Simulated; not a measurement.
# NiF6Pt, PBE: a self-consistent calculation at fixed positions

Program: an electronic-structure code (development build), plane waves with its own PAW datasets. The cell is strained, with displaced atoms. It was generated, and needn't be a real material.

## Input

Lengths are in Å, energies in eV and positions fractional. Keys for the starting density, mixing and convergence are left out.

```yaml
crystal:
  lattice:
    - [5.002288, 0.043533, -0.01667]
    - [-2.463443, 4.303898, -0.030855]
    - [-2.503996, 1.378265, 4.658035]
  atoms:
    - { symbol: Ni, position: [0.484369, 0.560588, 0.451586] }
    - { symbol: F, position: [0.193125, 0.133959, 0.730371] }
    - { symbol: F, position: [0.901336, 0.338974, 0.793655] }
    - { symbol: F, position: [0.647977, 0.749625, 0.74196] }
    - { symbol: F, position: [0.763402, 0.916408, 0.251317] }
    - { symbol: F, position: [0.087629, 0.587597, 0.263315] }
    - { symbol: F, position: [0.345405, 0.224301, 0.250206] }
    - { symbol: Pt, position: [0.005829, 0.997603, 0.975037] }
kpoints:
  mp_grid: { grid: [4, 4, 4], shift: [0.0, 0.5, 0.0] }
magnetization:
  spin_polarized: false
scf:
  occupations: { method: fermi_dirac }
  lower_state_search: "off"
hamiltonian:
  pseudopotentials: { kind: paw }
  xc: pbe
basis:
  ecutwfc: 420
```

## Result

- Free energy: -23204.4456 eV per cell, -2900.5557 eV per atom (its zero depends on the PAW datasets)
- Energy extrapolated to zero smearing: -23204.3213 eV per cell
- Valence electrons: 78
- k-points at the start of the run: 32
- Spin: not polarised

Electrons near each atom are the smooth valence density's integral over a sphere (radii in Å: Ni 1.38, F 0.96, Pt 1.40). The spheres may overlap, only waves up to 11 Å⁻¹ are summed, and the values aren't ionic charges.

| Atom | Electrons |
|---|---|
| Ni 1 | 17.95 |
| F 2 | 6.92 |
| F 3 | 6.84 |
| F 4 | 6.80 |
| F 5 | 6.68 |
| F 6 | 6.73 |
| F 7 | 6.73 |
| Pt 8 | 18.50 |

Long-wave Fourier components of the smooth valence density, as its integral over the cell times exp(-iG·r), in electrons:

| h k l | d, Å | Re | Im |
|---|---|---|---|
| 0 0 1 | 4.662 | -1.01 | -2.85 |
| 0 1 0 | 4.153 | 1.12 | 2.38 |
| 1 0 0 | 4.148 | 3.93 | -1.37 |
| 1 -1 -1 | 4.104 | -1.09 | -7.91 |
| 1 0 -1 | 3.726 | 31.8 | -4.73 |
| 1 -1 0 | 3.667 | 31.6 | 10.5 |
| 0 1 1 | 3.649 | 29.0 | -0.62 |
| 0 1 -1 | 2.743 | 15.7 | -10.6 |
| 1 0 1 | 2.709 | 18.0 | 8.41 |
| 1 -1 -2 | 2.708 | 16.6 | -3.86 |
| 1 1 0 | 2.517 | 6.16 | -4.93 |
| 2 -1 -1 | 2.501 | 10.6 | -2.17 |
| 1 -2 -1 | 2.479 | 4.27 | 7.31 |
| 1 0 -2 | 2.371 | -4.48 | 0.28 |

This state isn't known to be the ground state.
